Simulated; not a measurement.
# O8Lu2V2, a composed functional: a self-consistent calculation at fixed positions

Program: an electronic-structure code (development build), plane waves with its own PAW datasets. The cell is strained, with displaced atoms. It was generated, and needn't be a real material.

## Input

Lengths are in Å, energies in eV and positions fractional. Keys for the starting density, mixing and convergence are left out.

```yaml
crystal:
  lattice:
    - [-3.49767951, 3.42118819, 3.13335389]
    - [3.43610603, -3.37476385, 3.01104941]
    - [3.58843092, 3.46551525, -3.08077964]
  atoms:
    - { symbol: O, position: [0.5444705, 0.35594742, 0.1887133] }
    - { symbol: O, position: [0.10386046, 0.41450926, 0.30764563] }
    - { symbol: O, position: [0.1557738, 0.34514782, 0.79717137] }
    - { symbol: O, position: [0.09918145, 0.79124311, 0.68622996] }
    - { symbol: O, position: [0.21073694, 0.89193971, 0.31365519] }
    - { symbol: O, position: [0.64542447, 0.45957133, 0.81232647] }
    - { symbol: O, position: [0.59004828, 0.90159803, 0.69349513] }
    - { symbol: O, position: [0.64047865, 0.83608574, 0.18403645] }
    - { symbol: Lu, position: [0.00062395, 0.01036955, 0.00322127] }
    - { symbol: Lu, position: [0.74992185, 0.24001474, 0.4993533] }
    - { symbol: V, position: [0.51321743, 0.50226296, 0.00575608] }
    - { symbol: V, position: [0.2610307, 0.76324809, 0.50841302] }
kpoints:
  mp_grid: { grid: [4, 4, 4], shift: [0.5, 0.0, 0.0] }
magnetization:
  spin_polarized: false
scf:
  occupations: { method: fermi_dirac }
  lower_state_search: "off"
hamiltonian:
  pseudopotentials: { kind: paw }
  xc: { exchange: r2scan, correlation: pbe }
basis:
  ecutwfc: 500
```

## Result

- Free energy: -39880.0720 eV per cell, -3323.3393 eV per atom (its zero depends on the PAW datasets)
- Energy extrapolated to zero smearing: -39880.0720 eV per cell
- Valence electrons: 124
- k-points at the start of the run: 32
- Spin: not polarised

Electrons near each atom are the smooth valence density's integral over a sphere (radii in Å: O 0.95, Lu 1.40, V 1.40). The spheres may overlap, only waves up to 11 Å⁻¹ are summed, and the values aren't ionic charges.

| Atom | Electrons |
|---|---|
| O 1 | 6.01 |
| O 2 | 5.87 |
| O 3 | 5.83 |
| O 4 | 5.88 |
| O 5 | 6.01 |
| O 6 | 5.93 |
| O 7 | 5.97 |
| O 8 | 5.93 |
| Lu 9 | 22.82 |
| Lu 10 | 22.85 |
| V 11 | 16.75 |
| V 12 | 16.87 |

Long-wave Fourier components of the smooth valence density, as its integral over the cell times exp(-iG·r), in electrons:

| h k l | d, Å | Re | Im |
|---|---|---|---|
| 0 0 1 | 4.982 | -0.17 | -0.05 |
| 1 -1 0 | 4.852 | -0.30 | 2.02 |
| 1 0 -1 | 4.670 | 6.72 | -5.90 |
| 1 0 0 | 4.619 | 6.27 | 7.77 |
| 0 1 0 | 4.578 | 8.90 | -8.00 |
| 0 1 -1 | 4.548 | 5.08 | 5.44 |
| 1 -1 -1 | 3.511 | 60.4 | 0.11 |
| 1 -1 1 | 3.442 | 59.8 | -0.91 |
| 1 1 -1 | 3.071 | 0.10 | -1.60 |
| 1 0 -2 | 2.824 | 3.48 | 4.46 |
| 0 1 1 | 2.798 | 1.30 | 2.66 |
| 2 -1 -1 | 2.792 | 3.80 | 5.29 |
| 1 0 1 | 2.790 | 3.35 | -1.56 |
| 0 1 -2 | 2.778 | 4.56 | -3.65 |

This state isn't known to be the ground state.
